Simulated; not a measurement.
# Ir4Tm4Si4, PBE: a self-consistent calculation at fixed positions

Program: an electronic-structure code (development build), plane waves with its own PAW datasets. The cell is a known structure type with other elements put in, then strained and with its atoms displaced. It was generated, and needn't be a real material.

## Input

Lengths are in Å, energies in eV and positions fractional. Keys for the starting density, mixing and convergence are left out.

```yaml
crystal:
  lattice:
    - [6.655228, 0.047754, -0.011322]
    - [0.029373, 3.980574, 0.006732]
    - [-0.012355, 0.011943, 7.268503]
  atoms:
    - { symbol: Ir, position: [0.168197, 0.225124, 0.054922] }
    - { symbol: Ir, position: [0.351492, 0.717761, 0.564727] }
    - { symbol: Ir, position: [0.66368, 0.247275, 0.435287] }
    - { symbol: Ir, position: [0.832242, 0.74047, 0.930334] }
    - { symbol: Tm, position: [0.003285, 0.222477, 0.686442] }
    - { symbol: Tm, position: [0.494433, 0.733374, 0.186645] }
    - { symbol: Tm, position: [0.505627, 0.214007, 0.80849] }
    - { symbol: Tm, position: [0.011938, 0.748989, 0.30565] }
    - { symbol: Si, position: [0.26577, 0.269991, 0.363862] }
    - { symbol: Si, position: [0.230357, 0.722734, 0.863271] }
    - { symbol: Si, position: [0.76975, 0.225644, 0.136367] }
    - { symbol: Si, position: [0.714728, 0.748792, 0.632792] }
kpoints:
  mp_grid: { grid: [3, 5, 3], shift: [0.0, 0.5, 0.5] }
magnetization:
  spin_polarized: false
scf:
  occupations: { method: fermi_dirac }
  lower_state_search: "off"
hamiltonian:
  pseudopotentials: { kind: paw }
  xc: pbe
basis:
  ecutwfc: 420
```

## Result

- Free energy: -101938.3410 eV per cell, -8494.8618 eV per atom (its zero depends on the PAW datasets)
- Energy extrapolated to zero smearing: -101937.6293 eV per cell
- Valence electrons: 176
- k-points at the start of the run: 23
- Spin: not polarised

Electrons near each atom are the smooth valence density's integral over a sphere (radii in Å: Ir 1.40, Tm 1.40, Si 1.40). The spheres may overlap, only waves up to 11 Å⁻¹ are summed, and the values aren't ionic charges.

| Atom | Electrons |
|---|---|
| Ir 1 | 16.26 |
| Ir 2 | 16.31 |
| Ir 3 | 16.27 |
| Ir 4 | 16.24 |
| Tm 5 | 21.18 |
| Tm 6 | 21.21 |
| Tm 7 | 21.26 |
| Tm 8 | 21.22 |
| Si 9 | 3.99 |
| Si 10 | 3.97 |
| Si 11 | 3.93 |
| Si 12 | 4.09 |

Long-wave Fourier components of the smooth valence density, as its integral over the cell times exp(-iG·r), in electrons:

| h k l | d, Å | Re | Im |
|---|---|---|---|
| 0 0 1 | 7.268 | 0.42 | 1.14 |
| 1 0 0 | 6.655 | -2.18 | -1.27 |
| 1 0 -1 | 4.917 | 1.02 | 0.14 |
| 1 0 1 | 4.900 | -3.60 | -1.08 |
| 0 1 0 | 3.980 | 3.79 | 0.49 |
| 0 0 2 | 3.634 | -19.1 | -0.48 |
| 0 1 1 | 3.496 | 43.3 | 7.15 |
| 0 1 -1 | 3.486 | -37.8 | -4.75 |
| 1 1 0 | 3.438 | 3.71 | -0.28 |
| 1 -1 0 | 3.394 | 1.43 | 1.72 |
| 2 0 0 | 3.327 | 41.2 | -2.72 |
| 1 0 -2 | 3.194 | 19.9 | -0.65 |
| 1 0 2 | 3.185 | -21.9 | 1.38 |
| 1 1 1 | 3.109 | -30.9 | -7.19 |

This state isn't known to be the ground state.
